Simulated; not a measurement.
# Ca3As, PBE: a self-consistent calculation at fixed positions

Program: an electronic-structure code (development build), plane waves with its own PAW datasets. The cell is a known structure type with other elements put in, then strained and with its atoms displaced. It was generated, and needn't be a real material.

## Input

Lengths are in Å, energies in eV and positions fractional. Keys for the starting density, mixing and convergence are left out.

```yaml
crystal:
  lattice:
    - [0.00678, 3.757116, 3.993478]
    - [3.836306, 0.039358, 3.960899]
    - [3.880812, 3.769045, -0.005149]
  atoms:
    - { symbol: Ca, position: [0.456065, 0.540968, 0.559404] }
    - { symbol: Ca, position: [0.254684, 0.275495, 0.25699] }
    - { symbol: Ca, position: [0.639781, 0.835706, 0.804657] }
    - { symbol: As, position: [0.037336, 0.061181, 0.972926] }
kpoints:
  mp_grid: { grid: [4, 4, 4], shift: [0.5, 0.5, 0.5] }
magnetization:
  spin_polarized: false
scf:
  occupations: { method: fermi_dirac }
  lower_state_search: "off"
hamiltonian:
  pseudopotentials: { kind: paw }
  xc: pbe
basis:
  ecutwfc: 420
```

## Result

- Free energy: -10307.0829 eV per cell, -2576.7707 eV per atom (its zero depends on the PAW datasets)
- Energy extrapolated to zero smearing: -10307.0172 eV per cell
- Valence electrons: 45
- k-points at the start of the run: 32
- Spin: not polarised

Electrons near each atom are the smooth valence density's integral over a sphere (radii in Å: Ca 1.40, As 1.40). The spheres may overlap, only waves up to 11 Å⁻¹ are summed, and the values aren't ionic charges.

| Atom | Electrons |
|---|---|
| Ca 1 | 8.52 |
| Ca 2 | 8.48 |
| Ca 3 | 8.57 |
| As 4 | 13.90 |

Long-wave Fourier components of the smooth valence density, as its integral over the cell times exp(-iG·r), in electrons:

| h k l | d, Å | Re | Im |
|---|---|---|---|
| 0 0 1 | 4.476 | 7.62 | 4.32 |
| 1 1 1 | 4.470 | 4.67 | -2.93 |
| 1 0 0 | 4.456 | 0.08 | -6.55 |
| 0 1 0 | 4.407 | 7.07 | -3.70 |
| 1 1 0 | 3.979 | 2.91 | -6.55 |
| 0 1 1 | 3.855 | 5.99 | 0.14 |
| 1 0 1 | 3.743 | 5.29 | -3.17 |
| 1 0 -1 | 2.782 | 20.7 | 4.00 |
| 1 2 1 | 2.756 | 19.2 | -15.4 |
| 2 1 1 | 2.736 | 21.9 | -5.19 |
| 0 1 -1 | 2.717 | 23.1 | -5.92 |
| 1 1 2 | 2.704 | 22.0 | -9.93 |
| 1 -1 0 | 2.667 | 20.1 | 9.32 |
| 2 1 0 | 2.387 | 5.46 | -6.20 |

This state isn't known to be the ground state.
